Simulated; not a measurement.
# ReZnSr2O6, PBE +U: a self-consistent calculation at fixed positions

Program: an electronic-structure code (development build), plane waves with its own PAW datasets. The cell is a known structure type with other elements put in, at an estimated volume. It was generated, and needn't be a real material.

## Input

Lengths are in Å, energies in eV and positions fractional. Keys for the starting density, mixing and convergence are left out.

```yaml
crystal:
  lattice:
    - [0.0, 4.03791804, 4.03791804]
    - [4.03791804, 0.0, 4.03791804]
    - [4.03791804, 4.03791804, 0.0]
  atoms:
    - { symbol: Re, position: [0.0, 0.0, 0.0], spin: 2.0 }
    - { symbol: Zn, position: [0.5, 0.5, 0.5] }
    - { symbol: Sr, position: [0.25, 0.25, 0.25] }
    - { symbol: Sr, position: [0.75, 0.75, 0.75] }
    - { symbol: O, position: [0.76251152, 0.23748848, 0.23748848] }
    - { symbol: O, position: [0.23748848, 0.76251152, 0.76251152] }
    - { symbol: O, position: [0.23748848, 0.76251152, 0.23748848] }
    - { symbol: O, position: [0.76251152, 0.23748848, 0.76251152] }
    - { symbol: O, position: [0.23748848, 0.23748848, 0.76251152] }
    - { symbol: O, position: [0.76251152, 0.76251152, 0.23748848] }
kpoints:
  mp_grid: { grid: [4, 4, 4], shift: [0.0, 0.0, 0.0] }
magnetization:
  spin_polarized: true
scf:
  occupations: { method: fermi_dirac, width: 0.0262 }
hamiltonian:
  pseudopotentials: { kind: paw }
  xc: pbe
  hubbard:
    sites: [{ species: Re, l: d, u_eff: 2.68 }]
    projectors: all-electron-ortho-atomic
basis:
  ecutwfc: 420
```

## Result

- Free energy: -24683.5964 eV per cell, -2468.3596 eV per atom (its zero depends on the PAW datasets)
- Energy extrapolated to zero smearing: -24683.5964 eV per cell
- Valence electrons: 83
- k-points at the start of the run: 36 (the crystal's symmetry wasn't imposed)
- Spin: collinear
- Total spin moment of the cell: about 1.0 μB

Electrons near each atom are the smooth valence density's integral over a sphere (radii in Å: Re 1.40, Zn 1.40, Sr 1.40, O 0.95). The spheres may overlap, only waves up to 11 Å⁻¹ are summed, and the values aren't ionic charges. The spin moments are the program's own, from other spheres that don't overlap.

| Atom | Electrons | Spin moment, μB |
|---|---|---|
| Re 1 | 14.67 | 0.46 |
| Zn 2 | 11.41 | 0.00 |
| Sr 3 | 7.96 | 0.01 |
| Sr 4 | 7.96 | 0.01 |
| O 5 | 5.73 | 0.02 |
| O 6 | 5.73 | 0.02 |
| O 7 | 5.73 | 0.02 |
| O 8 | 5.73 | 0.02 |
| O 9 | 5.73 | 0.02 |
| O 10 | 5.73 | 0.02 |

Eigenvalues of the Hubbard occupation matrices (spin up; spin down):

- Re 1 5d: 0.43 0.43 0.48 0.48 0.93; 0.35 0.40 0.40 0.42 0.42

Long-wave Fourier components of the smooth valence density, as its integral over the cell times exp(-iG·r), in electrons:

| h k l | d, Å | Re | Im |
|---|---|---|---|
| 0 0 1 | 4.663 | 3.63 | 0.00 |
| 0 1 0 | 4.663 | 3.62 | 0.00 |
| 1 0 0 | 4.663 | 3.63 | 0.00 |
| 1 1 1 | 4.663 | 3.63 | 0.00 |
| 0 1 1 | 4.038 | 18.0 | 0.00 |
| 1 0 1 | 4.038 | 18.0 | 0.00 |
| 1 1 0 | 4.038 | 18.0 | 0.00 |
| 0 1 -1 | 2.855 | 15.8 | 0.00 |
| 1 0 -1 | 2.855 | 16.0 | 0.00 |
| 1 1 2 | 2.855 | 16.0 | 0.00 |
| 1 2 1 | 2.855 | 15.8 | 0.00 |
| 1 -1 0 | 2.855 | 15.8 | 0.00 |
| 2 1 1 | 2.855 | 16.0 | 0.00 |
| 0 1 2 | 2.435 | -1.78 | 0.00 |

This state isn't known to be the ground state.
